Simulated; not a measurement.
# O2LiTi, a composed functional: a self-consistent calculation at fixed positions

Program: an electronic-structure code (development build), plane waves with its own PAW datasets. The cell is a known structure type with other elements put in, at an estimated volume. It was generated, and needn't be a real material.

## Input

Lengths are in Å, energies in eV and positions fractional. Keys for the starting density, mixing and convergence are left out.

```yaml
crystal:
  lattice:
    - [2.98328, 0.0, 0.0]
    - [-1.49164, 2.583597, 0.0]
    - [0.0, -1.722395, 4.946805]
  atoms:
    - { symbol: O, position: [0.2416, 0.4832, 0.7248], spin: 0.0 }
    - { symbol: O, position: [0.7584, 0.5168, 0.2752], spin: 0.0 }
    - { symbol: Li, position: [0.0, 0.0, 0.0], spin: 0.0 }
    - { symbol: Ti, position: [0.5, 0.0, 0.5], spin: 1.0 }
kpoints:
  mp_grid: { grid: [7, 7, 4], shift: [0, 0, 0] }
magnetization:
  spin_polarized: true
scf:
  occupations: { method: cold, width: 0.0433 }
hamiltonian:
  pseudopotentials: { kind: paw }
  xc:
    exchange: pbe
    correlation: pbe
    exx: [{ coeff: 0.325, omega: 0.974 }, { coeff: 0.03 }]
basis:
  ecutwfc: 420
```

## Result

- Free energy: -3843.5655 eV per cell, -960.8914 eV per atom (its zero depends on the PAW datasets)
- Energy extrapolated to zero smearing: -3843.5655 eV per cell
- Valence electrons: 27
- k-points at the start of the run: 60
- Spin: collinear
- Total spin moment of the cell: about 1.0 μB

Electrons near each atom are the smooth valence density's integral over a sphere (radii in Å: O 0.95, Li 1.40, Ti 1.40). The spheres may overlap, only waves up to 11 Å⁻¹ are summed, and the values aren't ionic charges. The spin moments are the program's own, from other spheres that don't overlap.

| Atom | Electrons | Spin moment, μB |
|---|---|---|
| O 1 | 5.78 | 0.02 |
| O 2 | 5.78 | 0.02 |
| Li 3 | 3.06 | 0.00 |
| Ti 4 | 11.60 | 0.65 |

Long-wave Fourier components of the smooth valence density, as its integral over the cell times exp(-iG·r), in electrons:

| h k l | d, Å | Re | Im |
|---|---|---|---|
| 0 0 1 | 4.947 | -8.95 | 0.00 |
| 1 0 0 | 2.545 | -4.14 | 0.00 |
| 1 -1 0 | 2.545 | -4.14 | 0.00 |
| 0 1 -1 | 2.545 | -4.14 | 0.00 |
| 0 0 2 | 2.473 | 0.41 | 0.00 |
| 1 0 -1 | 2.440 | 0.04 | 0.00 |
| 1 -1 1 | 2.440 | 0.04 | 0.00 |
| 0 1 0 | 2.440 | 0.05 | 0.00 |
| 1 0 1 | 2.120 | 13.2 | 0.00 |
| 1 -1 -1 | 2.120 | 13.2 | 0.00 |
| 0 1 -2 | 2.120 | 13.2 | 0.00 |
| 1 0 -2 | 1.949 | -1.67 | 0.00 |
| 1 -1 2 | 1.949 | -1.67 | 0.00 |
| 0 1 1 | 1.949 | -1.68 | 0.00 |

This state isn't known to be the ground state.
